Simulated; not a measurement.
# OsO2Na2Cl4, PBEsol: a self-consistent calculation at fixed positions

Program: an electronic-structure code (development build), plane waves with its own PAW datasets. The cell is a known structure type with other elements put in, at an estimated volume. It was generated, and needn't be a real material.

## Input

Lengths are in Å, energies in eV and positions fractional. Keys for the starting density, mixing and convergence are left out.

```yaml
crystal:
  lattice:
    - [-3.28827703, 3.28827703, 4.11622648]
    - [3.28827703, -3.28827703, 4.11622648]
    - [3.28827703, 3.28827703, -4.11622648]
  atoms:
    - { symbol: Os, position: [0.0, 0.0, 0.0] }
    - { symbol: O, position: [0.212, 0.212, 0.0] }
    - { symbol: O, position: [0.788, 0.788, 0.0] }
    - { symbol: Na, position: [0.75, 0.25, 0.5] }
    - { symbol: Na, position: [0.25, 0.75, 0.5] }
    - { symbol: Cl, position: [0.23, 0.23, 0.46] }
    - { symbol: Cl, position: [0.23, 0.77, 0.0] }
    - { symbol: Cl, position: [0.77, 0.77, 0.54] }
    - { symbol: Cl, position: [0.77, 0.23, 0.0] }
kpoints:
  mp_grid: { grid: [4, 4, 4], shift: [0.5, 0.5, 0.5] }
magnetization:
  spin_polarized: false
scf:
  occupations: { method: fermi_dirac }
  lower_state_search: "off"
hamiltonian:
  pseudopotentials: { kind: paw }
  xc: pbesol
basis:
  ecutwfc: 420
```

## Result

- Free energy: -19570.7428 eV per cell, -2174.5270 eV per atom (its zero depends on the PAW datasets)
- Energy extrapolated to zero smearing: -19570.7388 eV per cell
- Valence electrons: 74
- k-points at the start of the run: 11
- Spin: not polarised

Electrons near each atom are the smooth valence density's integral over a sphere (radii in Å: Os 1.40, O 0.95, Na 1.40, Cl 1.28). The spheres may overlap, only waves up to 11 Å⁻¹ are summed, and the values aren't ionic charges.

| Atom | Electrons |
|---|---|
| Os 1 | 16.77 |
| O 2 | 5.67 |
| O 3 | 5.67 |
| Na 4 | 8.11 |
| Na 5 | 8.11 |
| Cl 6 | 6.46 |
| Cl 7 | 6.46 |
| Cl 8 | 6.46 |
| Cl 9 | 6.46 |

Long-wave Fourier components of the smooth valence density, as its integral over the cell times exp(-iG·r), in electrons:

| h k l | d, Å | Re | Im |
|---|---|---|---|
| 0 1 0 | 5.138 | 18.0 | 0.00 |
| 0 1 -1 | 5.138 | 18.0 | 0.00 |
| 1 0 0 | 5.138 | 18.0 | 0.00 |
| 1 0 -1 | 5.138 | 18.0 | 0.00 |
| 0 0 1 | 4.650 | 7.96 | 0.00 |
| 1 -1 0 | 4.650 | 7.96 | 0.00 |
| 1 1 -1 | 4.116 | 7.16 | 0.00 |
| 1 -1 1 | 3.288 | 17.4 | 0.00 |
| 1 -1 -1 | 3.288 | 17.4 | 0.00 |
| 0 2 -1 | 3.082 | 14.7 | 0.00 |
| 1 1 0 | 3.082 | 14.7 | 0.00 |
| 1 1 -2 | 3.082 | 14.7 | 0.00 |
| 2 0 -1 | 3.082 | 14.7 | 0.00 |
| 1 0 1 | 2.770 | 8.56 | 0.00 |

This state isn't known to be the ground state.
